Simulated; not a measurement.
# Tb2Al3Si2, PBE +U: a self-consistent calculation at fixed positions

Program: an electronic-structure code (development build), plane waves with its own PAW datasets. The cell is strained, with displaced atoms. It was generated, and needn't be a real material.

## Input

Lengths are in Å, energies in eV and positions fractional. Keys for the starting density, mixing and convergence are left out.

```yaml
crystal:
  lattice:
    - [0.063835, 4.019471, 0.062964]
    - [4.978797, -1.929311, -0.027463]
    - [1.247031, -0.08084, -6.476179]
  atoms:
    - { symbol: Tb, position: [0.602067, 0.172735, 0.671758] }
    - { symbol: Tb, position: [0.377392, 0.753756, 0.329874] }
    - { symbol: Al, position: [0.982379, 0.999426, 0.970411] }
    - { symbol: Al, position: [0.317101, 0.613452, 0.851905] }
    - { symbol: Al, position: [0.643685, 0.356995, 0.151126] }
    - { symbol: Si, position: [0.113631, 0.22197, 0.358287] }
    - { symbol: Si, position: [0.907891, 0.789072, 0.672955] }
kpoints:
  mp_grid: { grid: [5, 4, 3], shift: [0.5, 0.0, 0.0] }
magnetization:
  spin_polarized: true
scf:
  occupations: { method: fermi_dirac }
hamiltonian:
  pseudopotentials: { kind: paw }
  xc: pbe
  hubbard:
    projectors: all-electron-ortho-atomic
    sites: [{ species: Tb, l: f, u_eff: 6.66 }]
basis:
  ecutwfc: 420
```

## Result

- Free energy: -22772.9654 eV per cell, -3253.2808 eV per atom (its zero depends on the PAW datasets)
- Energy extrapolated to zero smearing: -22772.9259 eV per cell
- Valence electrons: 55
- k-points at the start of the run: 31
- Spin: collinear
- Total spin moment of the cell: about 0.0 μB

Electrons near each atom are the smooth valence density's integral over a sphere (radii in Å: Tb 1.40, Al 1.40, Si 1.40). The spheres may overlap, only waves up to 11 Å⁻¹ are summed, and the values aren't ionic charges. The spin moments are the program's own, from other spheres that don't overlap.

| Atom | Electrons | Spin moment, μB |
|---|---|---|
| Tb 1 | 17.00 | 6.04 |
| Tb 2 | 16.86 | -6.03 |
| Al 3 | 2.20 | 0.00 |
| Al 4 | 2.26 | 0.00 |
| Al 5 | 2.19 | 0.00 |
| Si 6 | 3.58 | 0.00 |
| Si 7 | 3.70 | -0.01 |

Long-wave Fourier components of the smooth valence density, as its integral over the cell times exp(-iG·r), in electrons:

| h k l | d, Å | Re | Im |
|---|---|---|---|
| 0 0 1 | 6.475 | -14.7 | 0.80 |
| 0 1 0 | 4.918 | 7.94 | 1.49 |
| 0 1 1 | 4.331 | 15.2 | 5.40 |
| 1 0 0 | 3.768 | -17.6 | -1.53 |
| 1 -1 0 | 3.671 | -18.3 | 3.61 |
| 0 1 -1 | 3.602 | -21.0 | -5.98 |
| 1 -1 -1 | 3.338 | -3.83 | 0.29 |
| 1 0 1 | 3.319 | -6.55 | 0.46 |
| 0 0 2 | 3.237 | -14.2 | 0.62 |
| 1 0 -1 | 3.197 | 22.0 | 1.35 |
| 1 -1 1 | 3.066 | 20.4 | -3.49 |
| 0 1 2 | 2.975 | -19.4 | -5.03 |
| 1 1 0 | 2.588 | 8.33 | 2.79 |
| 1 -1 -2 | 2.557 | 19.1 | -2.81 |

This state isn't known to be the ground state. An open f shell has many self-consistent states, and a run often ends in a higher one.
